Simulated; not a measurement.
# Sc2Ni10, r2SCAN: a self-consistent calculation at fixed positions

Program: an electronic-structure code (development build), plane waves with its own PAW datasets. The cell is strained, with displaced atoms. It was generated, and needn't be a real material.

## Input

Lengths are in Å, energies in eV and positions fractional. Keys for the starting density, mixing and convergence are left out.

```yaml
crystal:
  lattice:
    - [2.408729, 4.215241, 0.000973]
    - [-2.342514, 4.177012, 0.007844]
    - [-0.010902, 0.008076, 7.647944]
  atoms:
    - { symbol: Sc, position: [0.003378, 0.998218, 0.99921] }
    - { symbol: Sc, position: [0.98883, 0.004953, 0.508524] }
    - { symbol: Ni, position: [0.505686, 0.502888, 0.256865] }
    - { symbol: Ni, position: [0.493445, 0.490966, 0.735881] }
    - { symbol: Ni, position: [0.48896, 0.978393, 0.246089] }
    - { symbol: Ni, position: [0.498287, 0.023418, 0.743391] }
    - { symbol: Ni, position: [0.979334, 0.484417, 0.251308] }
    - { symbol: Ni, position: [0.001139, 0.47144, 0.737129] }
    - { symbol: Ni, position: [0.325877, 0.345678, 0.009095] }
    - { symbol: Ni, position: [0.324825, 0.339821, 0.502365] }
    - { symbol: Ni, position: [0.698792, 0.62373, 0.998584] }
    - { symbol: Ni, position: [0.643451, 0.682157, 0.485688] }
kpoints:
  mp_grid: { grid: [4, 5, 3], shift: [0.0, 0.0, 0.5] }
magnetization:
  spin_polarized: false
scf:
  occupations: { method: fermi_dirac }
  lower_state_search: "off"
hamiltonian:
  pseudopotentials: { kind: paw }
  xc: r2scan
basis:
  ecutwfc: 500
```

## Result

- Free energy: -62736.1740 eV per cell, -5228.0145 eV per atom (its zero depends on the PAW datasets)
- Energy extrapolated to zero smearing: -62735.9308 eV per cell
- Valence electrons: 202
- k-points at the start of the run: 31
- Spin: not polarised

Electrons near each atom are the smooth valence density's integral over a sphere (radii in Å: Sc 1.40, Ni 1.38). The spheres may overlap, only waves up to 11 Å⁻¹ are summed, and the values aren't ionic charges.

| Atom | Electrons |
|---|---|
| Sc 1 | 9.46 |
| Sc 2 | 9.44 |
| Ni 3 | 18.14 |
| Ni 4 | 18.06 |
| Ni 5 | 18.10 |
| Ni 6 | 18.05 |
| Ni 7 | 18.12 |
| Ni 8 | 18.06 |
| Ni 9 | 17.93 |
| Ni 10 | 18.12 |
| Ni 11 | 18.00 |
| Ni 12 | 18.20 |

Long-wave Fourier components of the smooth valence density, as the integral over the cell of the density times exp(-iG·r), in electrons:

| h k l | d, Å | Re | Im |
|---|---|---|---|
| 0 0 1 | 7.648 | -4.02 | -1.65 |
| 1 1 0 | 4.196 | -43.2 | -7.03 |
| 1 0 0 | 4.163 | -43.7 | 0.23 |
| 0 1 0 | 4.106 | -49.4 | -6.09 |
| 0 0 2 | 3.824 | -14.8 | -5.48 |
| 1 1 1 | 3.682 | -8.23 | 0.62 |
| 1 1 -1 | 3.675 | 9.05 | -1.16 |
| 1 0 -1 | 3.659 | 2.68 | 0.30 |
| 1 0 1 | 3.654 | 7.94 | 3.49 |
| 0 1 1 | 3.623 | 5.18 | -0.51 |
| 0 1 -1 | 3.612 | -8.98 | -3.47 |
| 1 1 2 | 2.829 | 16.8 | 6.81 |
| 1 1 -2 | 2.823 | 8.70 | 3.64 |
| 1 0 -2 | 2.818 | 17.9 | -0.69 |

This state isn't known to be the ground state. Spin polarisation was switched off, and a magnetic state may lie much lower.
